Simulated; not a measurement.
# NaCa15O16, r2SCAN: a self-consistent calculation at fixed positions

Program: an electronic-structure code (development build), plane waves with its own PAW datasets. The cell is a crystal's, with a point defect. It was generated, and needn't be a real material.

## Input

Lengths are in Å, energies in eV and positions fractional. Keys for the starting density, mixing and convergence are left out.

```yaml
crystal:
  lattice:
    - [-4.87214966, 4.87214966, 4.87214966]
    - [4.87214966, -4.87214966, 4.87214966]
    - [4.87214966, 4.87214966, -4.87214966]
  atoms:
    - { symbol: Na, position: [0.0, 0.0, 0.0] }
    - { symbol: Ca, position: [0.0, 0.25, 0.75] }
    - { symbol: Ca, position: [0.0, 0.5, 0.5] }
    - { symbol: Ca, position: [0.0, 0.75, 0.25] }
    - { symbol: Ca, position: [0.25, 0.0, 0.75] }
    - { symbol: Ca, position: [0.25, 0.25, 0.5] }
    - { symbol: Ca, position: [0.25, 0.5, 0.25] }
    - { symbol: Ca, position: [0.25, 0.75, 0.0] }
    - { symbol: Ca, position: [0.5, 0.0, 0.5] }
    - { symbol: Ca, position: [0.5, 0.25, 0.25] }
    - { symbol: Ca, position: [0.5, 0.5, 0.0] }
    - { symbol: Ca, position: [0.5, 0.75, 0.75] }
    - { symbol: Ca, position: [0.75, 0.0, 0.25] }
    - { symbol: Ca, position: [0.75, 0.25, 0.0] }
    - { symbol: Ca, position: [0.75, 0.5, 0.75] }
    - { symbol: Ca, position: [0.75, 0.75, 0.5] }
    - { symbol: O, position: [0.5, 0.5, 0.5] }
    - { symbol: O, position: [0.5, 0.75, 0.25] }
    - { symbol: O, position: [0.5, 0.0, 0.0] }
    - { symbol: O, position: [0.5, 0.25, 0.75] }
    - { symbol: O, position: [0.75, 0.5, 0.25] }
    - { symbol: O, position: [0.750892369, 0.750892369, 0.0], spin: 0.1667 }
    - { symbol: O, position: [0.750892369, 0.0, 0.750892369], spin: 0.1667 }
    - { symbol: O, position: [0.75, 0.25, 0.5] }
    - { symbol: O, position: [0.0, 0.5, 0.0] }
    - { symbol: O, position: [0.0, 0.750892369, 0.750892369], spin: 0.1667 }
    - { symbol: O, position: [0.0, 0.0, 0.5] }
    - { symbol: O, position: [0.0, 0.249107631, 0.249107631], spin: 0.1667 }
    - { symbol: O, position: [0.25, 0.5, 0.75] }
    - { symbol: O, position: [0.25, 0.75, 0.5] }
    - { symbol: O, position: [0.249107631, 0.0, 0.249107631], spin: 0.1667 }
    - { symbol: O, position: [0.249107631, 0.249107631, 0.0], spin: 0.1667 }
kpoints:
  mp_grid: { grid: [3, 3, 3], shift: [0.5, 0.5, 0.5] }
magnetization:
  spin_polarized: true
scf:
  occupations: { method: fermi_dirac, width: 0.0147 }
hamiltonian:
  pseudopotentials: { kind: paw }
  xc: r2scan
basis:
  ecutwfc: 500
```

## Result

- Free energy: -37966.9432 eV per cell, -1186.4670 eV per atom (its zero depends on the PAW datasets)
- Energy extrapolated to zero smearing: -37966.9373 eV per cell
- Valence electrons: 255
- k-points at the start of the run: 4
- Spin: collinear

Electrons near each atom are the smooth valence density's integral over a sphere (radii in Å: Na 1.40, Ca 1.40, O 0.95). The spheres may overlap, only waves up to 11 Å⁻¹ are summed, and the values aren't ionic charges. The spin moments are the program's own, from other spheres that don't overlap.

| Atom | Electrons | Spin moment, μB |
|---|---|---|
| Na 1 | 8.44 | 0.00 |
| Ca 2 | 8.57 | 0.00 |
| Ca 3 | 8.57 | 0.00 |
| Ca 4 | 8.57 | 0.00 |
| Ca 5 | 8.57 | 0.00 |
| Ca 6 | 8.57 | 0.00 |
| Ca 7 | 8.57 | 0.00 |
| Ca 8 | 8.57 | 0.00 |
| Ca 9 | 8.57 | 0.00 |
| Ca 10 | 8.57 | 0.00 |
| Ca 11 | 8.57 | 0.00 |
| Ca 12 | 8.57 | 0.00 |
| Ca 13 | 8.57 | 0.00 |
| Ca 14 | 8.57 | 0.00 |
| Ca 15 | 8.57 | 0.00 |
| Ca 16 | 8.57 | 0.00 |
| O 17 | 5.68 | 0.02 |
| O 18 | 5.67 | 0.03 |
| O 19 | 5.68 | 0.02 |
| O 20 | 5.67 | 0.03 |
| O 21 | 5.67 | 0.03 |
| O 22 | 5.64 | 0.13 |
| O 23 | 5.64 | 0.13 |
| O 24 | 5.67 | 0.03 |
| O 25 | 5.68 | 0.02 |
| O 26 | 5.64 | 0.13 |
| O 27 | 5.68 | 0.02 |
| O 28 | 5.64 | 0.13 |
| O 29 | 5.67 | 0.03 |
| O 30 | 5.67 | 0.03 |
| O 31 | 5.64 | 0.13 |
| O 32 | 5.64 | 0.13 |

Long-wave Fourier components of the smooth valence density, as its integral over the cell times exp(-iG·r), in electrons:

| h k l | d, Å | Re | Im |
|---|---|---|---|
| 0 0 1 | 6.890 | -0.14 | 0.00 |
| 0 1 0 | 6.890 | -0.14 | 0.00 |
| 0 1 -1 | 6.890 | -0.14 | 0.00 |
| 1 0 0 | 6.890 | -0.14 | 0.00 |
| 1 0 -1 | 6.890 | -0.14 | 0.00 |
| 1 -1 0 | 6.890 | -0.14 | 0.00 |
| 1 1 -1 | 4.872 | 0.15 | 0.00 |
| 1 -1 1 | 4.872 | 0.15 | 0.00 |
| 1 -1 -1 | 4.872 | 0.15 | 0.00 |
| 0 1 1 | 3.978 | 0.64 | 0.00 |
| 0 1 -2 | 3.978 | 0.64 | 0.00 |
| 0 2 -1 | 3.978 | 0.64 | 0.00 |
| 1 0 1 | 3.978 | 0.64 | 0.00 |
| 1 0 -2 | 3.978 | 0.64 | 0.00 |

This state isn't known to be the ground state.
